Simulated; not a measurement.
# O6Pb2TeMg, revPBE: a self-consistent calculation at fixed positions

Program: an electronic-structure code (development build), plane waves with its own PAW datasets. The cell matches entry 1008899 of the Crystallography Open Database, at 1.037 times its volume per atom.

## Input

Lengths are in Å, energies in eV and positions fractional. Keys for the starting density, mixing and convergence are left out.

```yaml
crystal:
  lattice:
    - [0.0, 4.040359, 4.040359]
    - [4.040359, 0.0, 4.040359]
    - [4.040359, 4.040359, 0.0]
  atoms:
    - { symbol: O, position: [0.7393, 0.2607, 0.2607] }
    - { symbol: O, position: [0.2607, 0.7393, 0.2607] }
    - { symbol: O, position: [0.2607, 0.7393, 0.7393] }
    - { symbol: O, position: [0.7393, 0.2607, 0.7393] }
    - { symbol: O, position: [0.2607, 0.2607, 0.7393] }
    - { symbol: O, position: [0.7393, 0.7393, 0.2607] }
    - { symbol: Pb, position: [0.25, 0.25, 0.25] }
    - { symbol: Pb, position: [0.75, 0.75, 0.75] }
    - { symbol: Te, position: [0.5, 0.5, 0.5] }
    - { symbol: Mg, position: [0.0, 0.0, 0.0] }
kpoints:
  mp_grid: { grid: [4, 4, 4], shift: [0.0, 0.0, 0.0] }
magnetization:
  spin_polarized: false
scf:
  occupations: { method: cold, width: 0.0775 }
  lower_state_search: "off"
hamiltonian:
  pseudopotentials: { kind: paw }
  xc: revpbe
total_charge: -1
basis:
  ecutwfc: 420
```

## Result

- Free energy: -36144.8564 eV per cell, -3614.4856 eV per atom (its zero depends on the PAW datasets)
- Energy extrapolated to zero smearing: -36144.8532 eV per cell
- Valence electrons: 91
- k-points at the start of the run: 8
- Spin: not polarised

Electrons near each atom are the smooth valence density's integral over a sphere (radii in Å: O 0.95, Pb 1.40, Te 1.40, Mg 1.40). The spheres may overlap, only waves up to 11 Å⁻¹ are summed, and the values aren't ionic charges.

| Atom | Electrons |
|---|---|
| O 1 | 5.76 |
| O 2 | 5.76 |
| O 3 | 5.76 |
| O 4 | 5.76 |
| O 5 | 5.76 |
| O 6 | 5.76 |
| Pb 7 | 11.86 |
| Pb 8 | 11.86 |
| Te 9 | 15.44 |
| Mg 10 | 9.53 |

Long-wave Fourier components of the smooth valence density, as its integral over the cell times exp(-iG·r), in electrons:

| h k l | d, Å | Re | Im |
|---|---|---|---|
| 0 0 1 | 4.665 | -6.02 | 0.00 |
| 0 1 0 | 4.665 | -6.02 | 0.00 |
| 1 0 0 | 4.665 | -6.02 | 0.00 |
| 1 1 1 | 4.665 | -6.02 | 0.00 |
| 0 1 1 | 4.040 | 10.7 | 0.00 |
| 1 0 1 | 4.040 | 10.7 | 0.00 |
| 1 1 0 | 4.040 | 10.7 | 0.00 |
| 0 1 -1 | 2.857 | 21.2 | 0.00 |
| 1 0 -1 | 2.857 | 21.2 | 0.00 |
| 1 1 2 | 2.857 | 21.2 | 0.00 |
| 1 2 1 | 2.857 | 21.2 | 0.00 |
| 1 -1 0 | 2.857 | 21.2 | 0.00 |
| 2 1 1 | 2.857 | 21.2 | 0.00 |
| 0 1 2 | 2.436 | -0.66 | 0.00 |

This state isn't known to be the ground state.
